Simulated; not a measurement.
# Te2TiKF6, PBE: a self-consistent calculation at fixed positions

Program: an electronic-structure code (development build), plane waves with its own PAW datasets. The cell is a known structure type with other elements put in, then strained and with its atoms displaced. It was generated, and needn't be a real material.

## Input

Lengths are in Å, energies in eV and positions fractional. Keys for the starting density, mixing and convergence are left out.

```yaml
crystal:
  lattice:
    - [-0.113967, 4.346273, 4.313938]
    - [4.19343, -0.03099, 4.230961]
    - [4.328193, 4.398059, -0.165753]
  atoms:
    - { symbol: Te, position: [0.244998, 0.255026, 0.251568] }
    - { symbol: Te, position: [0.757804, 0.750503, 0.74458] }
    - { symbol: Ti, position: [0.999593, 0.99804, 0.003462] }
    - { symbol: K, position: [0.499558, 0.507365, 0.491846] }
    - { symbol: F, position: [0.773184, 0.218026, 0.225629] }
    - { symbol: F, position: [0.205384, 0.789785, 0.218371] }
    - { symbol: F, position: [0.208197, 0.776515, 0.793466] }
    - { symbol: F, position: [0.789123, 0.20325, 0.782594] }
    - { symbol: F, position: [0.204494, 0.227636, 0.788018] }
    - { symbol: F, position: [0.787094, 0.789314, 0.214927] }
kpoints:
  mp_grid: { grid: [4, 4, 4], shift: [0.5, 0.0, 0.5] }
magnetization:
  spin_polarized: false
scf:
  occupations: { method: fermi_dirac }
  lower_state_search: "off"
hamiltonian:
  pseudopotentials: { kind: paw }
  xc: pbe
basis:
  ecutwfc: 420
```

## Result

- Free energy: -22850.5487 eV per cell, -2285.0549 eV per atom (its zero depends on the PAW datasets)
- Energy extrapolated to zero smearing: -22850.3846 eV per cell
- Valence electrons: 95
- k-points at the start of the run: 32
- Spin: not polarised

Electrons near each atom are the smooth valence density's integral over a sphere (radii in Å: Te 1.40, Ti 1.40, K 1.40, F 0.96). The spheres may overlap, only waves up to 11 Å⁻¹ are summed, and the values aren't ionic charges.

| Atom | Electrons |
|---|---|
| Te 1 | 13.75 |
| Te 2 | 13.75 |
| Ti 3 | 12.48 |
| K 4 | 7.95 |
| F 5 | 6.70 |
| F 6 | 6.72 |
| F 7 | 6.71 |
| F 8 | 6.70 |
| F 9 | 6.70 |
| F 10 | 6.73 |

Long-wave Fourier components of the smooth valence density, as its integral over the cell times exp(-iG·r), in electrons:

| h k l | d, Å | Re | Im |
|---|---|---|---|
| 0 0 1 | 5.162 | 10.2 | -0.78 |
| 1 0 0 | 5.082 | 12.8 | 0.30 |
| 0 1 0 | 4.952 | 10.3 | 0.42 |
| 1 1 1 | 4.905 | 10.1 | -0.09 |
| 1 0 1 | 4.387 | 5.43 | 0.15 |
| 1 1 0 | 4.349 | 5.33 | 2.20 |
| 0 1 1 | 4.312 | 5.04 | 0.02 |
| 1 0 -1 | 3.154 | 23.0 | -1.81 |
| 0 1 -1 | 3.118 | 22.7 | 0.24 |
| 1 1 2 | 3.082 | 22.1 | -0.33 |
| 1 -1 0 | 3.069 | 22.6 | 0.84 |
| 2 1 1 | 3.060 | 22.6 | -0.02 |
| 1 2 1 | 2.978 | 21.4 | 0.46 |
| 1 1 -1 | 2.680 | 0.80 | 1.16 |

This state isn't known to be the ground state.
